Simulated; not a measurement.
# Ti2O4, PBE +U with spin-orbit coupling: a self-consistent calculation at fixed positions

Program: an electronic-structure code (development build), plane waves with its own PAW datasets. The cell is strained, with displaced atoms. It was generated, and needn't be a real material.

## Input

Lengths are in Å, energies in eV and positions fractional. Keys for the starting density, mixing and convergence are left out.

```yaml
crystal:
  lattice:
    - [-1.86127719, 1.91054229, 4.84845807]
    - [1.93806844, -1.93216959, 4.88757712]
    - [1.8549552, 1.9258476, -4.85705442]
  atoms:
    - { symbol: Ti, position: [0.01877065, 0.99216341, 0.00869368], spin: 1, spin_axis: [0.33456, 0.34735, -0.87602] }
    - { symbol: Ti, position: [0.75231942, 0.27244878, 0.52557311], spin: 1, spin_axis: [0.33456, 0.34735, -0.87602] }
    - { symbol: O, position: [0.18628968, 0.17484945, 0.00955641] }
    - { symbol: O, position: [0.95006121, 0.43460944, 0.53151465] }
    - { symbol: O, position: [0.58747272, 0.07699324, 0.51380756] }
    - { symbol: O, position: [0.80794196, 0.84103321, 0.00656448] }
kpoints:
  mp_grid: { grid: [5, 5, 7], shift: [0.0, 0.5, 0.0] }
magnetization:
  noncollinear: true
  spin_orbit: true
scf:
  occupations: { method: fermi_dirac, width: 0.0505 }
hamiltonian:
  pseudopotentials: { kind: paw_fr }
  xc: pbe
  hubbard:
    projectors: all-electron-ortho-atomic
    sites: [{ species: Ti, l: d, u_eff: 1.19 }]
basis:
  ecutwfc: 420
```

## Result

- Free energy: -7271.7410 eV per cell, -1211.9568 eV per atom (its zero depends on the PAW datasets)
- Energy extrapolated to zero smearing: -7271.7410 eV per cell
- Valence electrons: 48
- k-points at the start of the run: 175
- Spin: spinor wavefunctions, with every site's spin moment under 0.01 μB

Electrons near each atom are the smooth valence density's integral over a sphere (radii in Å: Ti 1.40, O 0.95). The spheres may overlap, only waves up to 11 Å⁻¹ are summed, and the values aren't ionic charges.

| Atom | Electrons |
|---|---|
| Ti 1 | 12.61 |
| Ti 2 | 12.73 |
| O 3 | 5.88 |
| O 4 | 5.87 |
| O 5 | 5.88 |
| O 6 | 5.85 |

Eigenvalues of the Hubbard occupation matrices (spin and orbital together):

- Ti 1 3d: 0.12 0.12 0.20 0.20 0.21 0.21 0.26 0.26 0.34 0.34
- Ti 2 3d: 0.12 0.12 0.20 0.20 0.21 0.21 0.26 0.26 0.34 0.34

Long-wave Fourier components of the smooth valence density, as its integral over the cell times exp(-iG·r), in electrons:

| h k l | d, Å | Re | Im |
|---|---|---|---|
| 1 1 -1 | 4.867 | -0.19 | -0.38 |
| 0 1 -1 | 3.575 | 12.4 | 13.7 |
| 1 0 0 | 3.564 | 12.3 | 11.3 |
| 0 1 0 | 3.553 | 11.7 | -12.1 |
| 1 0 -1 | 3.515 | 13.0 | -12.7 |
| 1 -1 0 | 2.701 | -0.11 | -0.69 |
| 0 0 1 | 2.693 | 0.16 | 1.47 |
| 1 2 -1 | 2.485 | -1.32 | -1.28 |
| 1 2 -2 | 2.483 | -2.35 | 2.09 |
| 2 1 -1 | 2.472 | -0.62 | 0.50 |
| 2 1 -2 | 2.446 | -2.30 | -2.89 |
| 2 2 -2 | 2.434 | 7.59 | -0.12 |
| 0 2 -1 | 2.377 | 3.54 | 0.07 |
| 1 1 0 | 2.364 | 2.23 | -0.42 |

This state isn't known to be the ground state.
